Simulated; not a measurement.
# Pt12Hf4, PBE: a self-consistent calculation at fixed positions

Program: an electronic-structure code (development build), plane waves with its own PAW datasets. The cell is a known structure type with other elements put in, then strained and with its atoms displaced. It was generated, and needn't be a real material.

## Input

Lengths are in Å, energies in eV and positions fractional. Keys for the starting density, mixing and convergence are left out.

```yaml
crystal:
  lattice:
    - [2.784254, 4.726573, -0.095425]
    - [-2.810049, 4.741466, -0.087937]
    - [-0.012303, -0.173923, 9.416406]
  atoms:
    - { symbol: Pt, position: [0.490443, 0.502433, 0.996511] }
    - { symbol: Pt, position: [0.488446, 0.012088, 0.502575] }
    - { symbol: Pt, position: [0.010433, 0.491139, 0.000675] }
    - { symbol: Pt, position: [0.503523, 0.49302, 0.505975] }
    - { symbol: Pt, position: [0.499053, 0.997724, 0.998263] }
    - { symbol: Pt, position: [0.003867, 0.507045, 0.498648] }
    - { symbol: Pt, position: [0.841113, 0.837678, 0.255751] }
    - { symbol: Pt, position: [0.160658, 0.665871, 0.751574] }
    - { symbol: Pt, position: [0.337855, 0.832925, 0.252098] }
    - { symbol: Pt, position: [0.153395, 0.181802, 0.745207] }
    - { symbol: Pt, position: [0.8308, 0.32946, 0.25303] }
    - { symbol: Pt, position: [0.678311, 0.157743, 0.746803] }
    - { symbol: Hf, position: [0.316421, 0.326035, 0.247378] }
    - { symbol: Hf, position: [0.670973, 0.665983, 0.742845] }
    - { symbol: Hf, position: [0.997558, 0.006318, 0.997883] }
    - { symbol: Hf, position: [0.007167, 0.990047, 0.50297] }
kpoints:
  mp_grid: { grid: [4, 4, 2], shift: [0.0, 0.5, 0.0] }
magnetization:
  spin_polarized: false
scf:
  occupations: { method: fermi_dirac }
  lower_state_search: "off"
hamiltonian:
  pseudopotentials: { kind: paw }
  xc: pbe
basis:
  ecutwfc: 420
```

## Result

- Free energy: -213177.2175 eV per cell, -13323.5761 eV per atom (its zero depends on the PAW datasets)
- Energy extrapolated to zero smearing: -213177.1493 eV per cell
- Valence electrons: 320
- k-points at the start of the run: 16
- Spin: not polarised

Electrons near each atom are the smooth valence density's integral over a sphere (radii in Å: Pt 1.40, Hf 1.40). The spheres may overlap, only waves up to 11 Å⁻¹ are summed, and the values aren't ionic charges.

| Atom | Electrons |
|---|---|
| Pt 1 | 17.19 |
| Pt 2 | 17.25 |
| Pt 3 | 17.23 |
| Pt 4 | 17.24 |
| Pt 5 | 17.19 |
| Pt 6 | 17.27 |
| Pt 7 | 17.22 |
| Pt 8 | 17.26 |
| Pt 9 | 17.20 |
| Pt 10 | 17.26 |
| Pt 11 | 17.21 |
| Pt 12 | 17.26 |
| Hf 13 | 24.20 |
| Hf 14 | 24.21 |
| Hf 15 | 24.18 |
| Hf 16 | 24.25 |

Long-wave Fourier components of the smooth valence density, as its integral over the cell times exp(-iG·r), in electrons:

| h k l | d, Å | Re | Im |
|---|---|---|---|
| 0 0 1 | 9.411 | -2.54 | 2.02 |
| 0 1 0 | 4.827 | 7.97 | -2.11 |
| 1 0 0 | 4.804 | 12.3 | -3.01 |
| 1 1 0 | 4.731 | 4.72 | 0.97 |
| 0 0 2 | 4.706 | 0.11 | -2.57 |
| 0 1 -1 | 4.325 | 12.3 | -0.53 |
| 1 0 -1 | 4.317 | 14.7 | -1.29 |
| 1 1 -1 | 4.293 | -10.0 | -2.43 |
| 0 1 1 | 4.266 | -12.8 | -3.89 |
| 1 0 1 | 4.242 | -14.8 | -1.10 |
| 1 1 1 | 4.165 | 10.7 | 1.51 |
| 1 1 -2 | 3.401 | 23.6 | 1.05 |
| 1 0 -2 | 3.399 | 15.6 | -5.39 |
| 0 1 -2 | 3.398 | 20.3 | -0.58 |

This state isn't known to be the ground state.
